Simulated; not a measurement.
# In2Ni6, r2SCAN: a self-consistent calculation at fixed positions

Program: an electronic-structure code (development build), plane waves with its own PAW datasets. The cell is a known structure type with other elements put in, at an estimated volume. It was generated, and needn't be a real material.

## Input

Lengths are in Å, energies in eV and positions fractional. Keys for the starting density, mixing and convergence are left out.

```yaml
crystal:
  lattice:
    - [5.377361, 0.0, 0.0]
    - [-2.68868, 4.656934, 0.0]
    - [-2.68868, 1.552311, 4.763322]
  atoms:
    - { symbol: In, position: [0.0, 0.0, 0.0] }
    - { symbol: In, position: [0.5, 0.5, 0.5] }
    - { symbol: Ni, position: [0.8584, 0.75, 0.75] }
    - { symbol: Ni, position: [0.25, 0.3584, 0.75] }
    - { symbol: Ni, position: [0.6416, 0.1416, 0.75] }
    - { symbol: Ni, position: [0.1416, 0.25, 0.25] }
    - { symbol: Ni, position: [0.75, 0.6416, 0.25] }
    - { symbol: Ni, position: [0.3584, 0.8584, 0.25] }
kpoints:
  mp_grid: { grid: [4, 4, 4], shift: [0.0, 0.0, 0.5] }
magnetization:
  spin_polarized: false
scf:
  occupations: { method: fermi_dirac }
  lower_state_search: "off"
hamiltonian:
  pseudopotentials: { kind: paw }
  xc: r2scan
basis:
  ecutwfc: 500
```

## Result

- Free energy: -46272.5615 eV per cell, -5784.0702 eV per atom (its zero depends on the PAW datasets)
- Energy extrapolated to zero smearing: -46272.4385 eV per cell
- Valence electrons: 134
- k-points at the start of the run: 10
- Spin: not polarised

Electrons near each atom are the smooth valence density's integral over a sphere (radii in Å: In 1.40, Ni 1.38). The spheres may overlap, only waves up to 11 Å⁻¹ are summed, and the values aren't ionic charges.

| Atom | Electrons |
|---|---|
| In 1 | 13.83 |
| In 2 | 13.83 |
| Ni 3 | 18.23 |
| Ni 4 | 18.23 |
| Ni 5 | 18.23 |
| Ni 6 | 18.23 |
| Ni 7 | 18.23 |
| Ni 8 | 18.23 |

Long-wave Fourier components of the smooth valence density, as the integral over the cell of the density times exp(-iG·r), in electrons:

| h k l | d, Å | Re | Im |
|---|---|---|---|
| 0 1 1 | 3.901 | 35.2 | 0.00 |
| 1 0 -1 | 3.901 | 35.2 | 0.00 |
| 1 -1 0 | 3.901 | 35.2 | 0.00 |
| 0 1 -1 | 2.834 | -0.50 | 0.00 |
| 1 0 1 | 2.834 | -0.50 | 0.00 |
| 1 -1 -2 | 2.834 | -0.50 | 0.00 |
| 1 -2 -1 | 2.689 | -21.1 | 0.00 |
| 1 1 0 | 2.689 | -21.1 | 0.00 |
| 2 -1 -1 | 2.689 | -21.1 | 0.00 |
| 0 0 2 | 2.382 | -60.1 | 0.00 |
| 1 1 -1 | 2.341 | 52.9 | 0.00 |
| 1 -2 0 | 2.341 | -52.9 | 0.00 |
| 1 -2 -2 | 2.341 | 52.9 | 0.00 |
| 2 -1 -2 | 2.341 | -52.9 | 0.00 |

This state isn't known to be the ground state. Spin polarisation was switched off, and a magnetic state may lie much lower.
